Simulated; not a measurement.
# Cs2Cr2Cl6, a composed functional: a self-consistent calculation at fixed positions

Program: an electronic-structure code (development build), plane waves with its own PAW datasets. The cell is strained, with displaced atoms. It was generated, and needn't be a real material.

## Input

Lengths are in Å, energies in eV and positions fractional. Keys for the starting density, mixing and convergence are left out.

```yaml
crystal:
  lattice:
    - [3.656949, 6.401082, 0.053331]
    - [-3.697603, 6.424554, 0.063036]
    - [-0.008325, 0.057629, 6.37458]
  atoms:
    - { symbol: Cs, position: [0.345334, 0.316345, 0.706145] }
    - { symbol: Cs, position: [0.694655, 0.637558, 0.265034] }
    - { symbol: Cr, position: [0.982578, 0.004984, 0.97153] }
    - { symbol: Cr, position: [0.030731, 0.033619, 0.494344] }
    - { symbol: Cl, position: [0.115992, 0.717137, 0.24894] }
    - { symbol: Cl, position: [0.323672, 0.835343, 0.779254] }
    - { symbol: Cl, position: [0.201172, 0.181953, 0.288933] }
    - { symbol: Cl, position: [0.893962, 0.255285, 0.770791] }
    - { symbol: Cl, position: [0.659928, 0.168096, 0.227123] }
    - { symbol: Cl, position: [0.871249, 0.831598, 0.806187] }
kpoints:
  mp_grid: { grid: [3, 3, 3], shift: [0.0, 0.0, 0.5] }
magnetization:
  spin_polarized: false
scf:
  occupations: { method: fermi_dirac }
  lower_state_search: "off"
hamiltonian:
  pseudopotentials: { kind: paw }
  xc: { exchange: { b88: 0.22, rpw86: 0.78 }, correlation: lyp }
basis:
  ecutwfc: 420
```

## Result

- Free energy: -24796.6431 eV per cell, -2479.6643 eV per atom (its zero depends on the PAW datasets)
- Energy extrapolated to zero smearing: -24796.3997 eV per cell
- Valence electrons: 88
- k-points at the start of the run: 14
- Spin: not polarised

Electrons near each atom are the smooth valence density's integral over a sphere (radii in Å: Cs 1.40, Cr 1.40, Cl 1.28). The spheres may overlap, only waves up to 11 Å⁻¹ are summed, and the values aren't ionic charges.

| Atom | Electrons |
|---|---|
| Cs 1 | 6.65 |
| Cs 2 | 6.64 |
| Cr 3 | 13.63 |
| Cr 4 | 13.02 |
| Cl 5 | 6.21 |
| Cl 6 | 6.20 |
| Cl 7 | 6.21 |
| Cl 8 | 6.45 |
| Cl 9 | 6.17 |
| Cl 10 | 6.30 |

Long-wave Fourier components of the smooth valence density, as its integral over the cell times exp(-iG·r), in electrons:

| h k l | d, Å | Re | Im |
|---|---|---|---|
| 1 1 0 | 6.412 | 23.5 | -1.61 |
| 0 1 0 | 6.397 | 27.8 | -4.47 |
| 0 0 1 | 6.374 | 0.79 | 1.14 |
| 1 0 0 | 6.362 | 27.9 | -2.34 |
| 1 1 1 | 4.562 | 3.72 | 11.3 |
| 0 1 1 | 4.541 | 3.21 | 9.61 |
| 1 0 1 | 4.518 | 4.26 | 9.89 |
| 0 1 -1 | 4.490 | 1.12 | 0.94 |
| 1 0 -1 | 4.488 | -1.24 | 3.80 |
| 1 1 -1 | 4.480 | 3.08 | 1.83 |
| 1 2 0 | 3.706 | 19.7 | -2.33 |
| 2 1 0 | 3.686 | 18.9 | -1.15 |
| 1 -1 0 | 3.677 | 22.2 | -1.96 |
| 1 2 1 | 3.228 | 4.82 | 7.43 |

This state isn't known to be the ground state.
